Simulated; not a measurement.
# Se2Ir3Br2O6, a composed functional: a self-consistent calculation at fixed positions

Program: an electronic-structure code (development build), plane waves with its own PAW datasets. The cell is a known structure type with other elements put in, at an estimated volume. It was generated, and needn't be a real material.

## Input

Lengths are in Å, energies in eV and positions fractional. Keys for the starting density, mixing and convergence are left out.

```yaml
crystal:
  lattice:
    - [4.539792, 3.159097, 0.0]
    - [4.539792, -3.159097, 0.0]
    - [2.665545, 0.0, -7.229934]
  atoms:
    - { symbol: Se, position: [0.84244, 0.84244, 0.73715] }
    - { symbol: Se, position: [0.15756, 0.15756, 0.26285] }
    - { symbol: Ir, position: [0.0, 0.0, 0.0] }
    - { symbol: Ir, position: [0.43034, 0.43034, 0.82039] }
    - { symbol: Ir, position: [0.56966, 0.56966, 0.17961] }
    - { symbol: Br, position: [0.28908, 0.28908, 0.62983] }
    - { symbol: Br, position: [0.71092, 0.71092, 0.37017] }
    - { symbol: O, position: [0.72895, 0.11095, 0.8494] }
    - { symbol: O, position: [0.88905, 0.27105, 0.1506] }
    - { symbol: O, position: [0.27105, 0.88905, 0.1506] }
    - { symbol: O, position: [0.11095, 0.72895, 0.8494] }
    - { symbol: O, position: [0.3508, 0.3508, 0.1343] }
    - { symbol: O, position: [0.6492, 0.6492, 0.8657] }
kpoints:
  mp_grid: { grid: [4, 4, 3], shift: [0.5, 0.5, 0.5] }
magnetization:
  spin_polarized: false
scf:
  occupations: { method: fermi_dirac }
  lower_state_search: "off"
hamiltonian:
  pseudopotentials: { kind: paw }
  xc:
    exchange: { pbe: { weight: 1.0, kappa: 1.187, mu: 0.1408 } }
    correlation: pbesol
basis:
  ecutwfc: 420
```

## Result

- Free energy: -55222.4104 eV per cell, -4247.8777 eV per atom (its zero depends on the PAW datasets)
- Energy extrapolated to zero smearing: -55222.2955 eV per cell
- Valence electrons: 133
- k-points at the start of the run: 16
- Spin: not polarised

Electrons near each atom are the smooth valence density's integral over a sphere (radii in Å: Se 1.40, Ir 1.40, Br 1.40, O 0.95). The spheres may overlap, only waves up to 11 Å⁻¹ are summed, and the values aren't ionic charges.

| Atom | Electrons |
|---|---|
| Se 1 | 16.45 |
| Se 2 | 16.45 |
| Ir 3 | 16.39 |
| Ir 4 | 16.27 |
| Ir 5 | 16.27 |
| Br 6 | 6.24 |
| Br 7 | 6.24 |
| O 8 | 5.84 |
| O 9 | 5.84 |
| O 10 | 5.84 |
| O 11 | 5.84 |
| O 12 | 5.76 |
| O 13 | 5.76 |

Long-wave Fourier components of the smooth valence density, as its integral over the cell times exp(-iG·r), in electrons:

| h k l | d, Å | Re | Im |
|---|---|---|---|
| 0 0 1 | 7.230 | 38.7 | 0.00 |
| 0 1 0 | 5.075 | 1.43 | 0.00 |
| 1 0 0 | 5.075 | 1.43 | 0.00 |
| 0 1 1 | 4.626 | -10.7 | 0.00 |
| 1 0 1 | 4.626 | -10.7 | 0.00 |
| 1 1 1 | 4.394 | -20.5 | 0.00 |
| 1 1 0 | 4.260 | 18.9 | 0.00 |
| 0 1 -1 | 3.802 | 16.8 | 0.00 |
| 1 0 -1 | 3.802 | 16.8 | 0.00 |
| 0 0 2 | 3.615 | -34.0 | 0.00 |
| 1 1 2 | 3.396 | -3.94 | 0.00 |
| 0 1 2 | 3.281 | 3.42 | 0.00 |
| 1 0 2 | 3.281 | 3.42 | 0.00 |
| 1 1 -1 | 3.216 | 67.1 | 0.00 |

This state isn't known to be the ground state.
